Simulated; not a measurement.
# Ho4In2Ge4Si, r2SCAN: a self-consistent calculation at fixed positions

Program: an electronic-structure code (development build), plane waves with its own PAW datasets. The cell is a crystal's, with a point defect. It was generated, and needn't be a real material.

## Input

Lengths are in Å, energies in eV and positions fractional. Keys for the starting density, mixing and convergence are left out.

```yaml
crystal:
  lattice:
    - [7.739211, 0.034292, -0.108559]
    - [0.034292, 7.626228, 0.024787]
    - [-0.062239, 0.014211, 4.404381]
  atoms:
    - { symbol: Ho, position: [0.179768, 0.676886, 0.502176] }
    - { symbol: Ho, position: [0.327064, 0.170836, 0.49383] }
    - { symbol: Ho, position: [0.818199, 0.326401, 0.482503] }
    - { symbol: Ho, position: [0.684912, 0.822588, 0.512365] }
    - { symbol: In, position: [0.002759, 0.996128, 3.1e-05] }
    - { symbol: In, position: [0.500398, 0.49348, 0.994595] }
    - { symbol: Ge, position: [0.375648, 0.871344, 0.011545] }
    - { symbol: Ge, position: [0.123097, 0.374771, 0.986776] }
    - { symbol: Ge, position: [0.616782, 0.128631, 0.007457] }
    - { symbol: Ge, position: [0.87423, 0.623126, 0.00143] }
    - { symbol: Si, position: [0.497725, 0.53835, 0.460197] }
kpoints:
  mp_grid: { grid: [3, 3, 4], shift: [0.5, 0.5, 0.5] }
magnetization:
  spin_polarized: false
scf:
  occupations: { method: gaussian, width: 0.1133 }
  lower_state_search: standard
hamiltonian:
  pseudopotentials: { kind: paw }
  xc: r2scan
basis:
  ecutwfc: 500
```

## Result

- Free energy: -74389.5031 eV per cell, -6762.6821 eV per atom (its zero depends on the PAW datasets)
- Energy extrapolated to zero smearing: -74389.2273 eV per cell
- Valence electrons: 170
- k-points at the start of the run: 18
- Spin: not polarised

Electrons near each atom are the smooth valence density's integral over a sphere (radii in Å: Ho 1.40, In 1.40, Ge 1.40, Si 1.40). The spheres may overlap, only waves up to 11 Å⁻¹ are summed, and the values aren't ionic charges.

| Atom | Electrons |
|---|---|
| Ho 1 | 18.91 |
| Ho 2 | 18.86 |
| Ho 3 | 18.86 |
| Ho 4 | 18.92 |
| In 5 | 11.39 |
| In 6 | 11.92 |
| Ge 7 | 12.92 |
| Ge 8 | 12.91 |
| Ge 9 | 12.94 |
| Ge 10 | 12.95 |
| Si 11 | 4.14 |

Long-wave Fourier components of the smooth valence density, as its integral over the cell times exp(-iG·r), in electrons:

| h k l | d, Å | Re | Im |
|---|---|---|---|
| 1 0 0 | 7.737 | -4.21 | 0.21 |
| 0 1 0 | 7.626 | -3.54 | 1.05 |
| 1 1 0 | 5.456 | -14.2 | -0.01 |
| 1 -1 0 | 5.407 | -14.8 | -2.62 |
| 0 0 1 | 4.403 | -2.86 | -1.74 |
| 1 0 -1 | 3.874 | 1.41 | -1.70 |
| 2 0 0 | 3.868 | -18.2 | 0.95 |
| 0 1 1 | 3.824 | -1.01 | -1.62 |
| 0 2 0 | 3.813 | -17.4 | -0.13 |
| 0 1 -1 | 3.802 | 3.58 | -0.88 |
| 1 0 1 | 3.781 | 2.51 | 0.10 |
| 2 1 0 | 3.462 | 9.92 | -1.68 |
| 1 -1 -1 | 3.456 | 8.30 | -3.12 |
| 1 1 -1 | 3.452 | 7.50 | 2.33 |

This state isn't known to be the ground state.
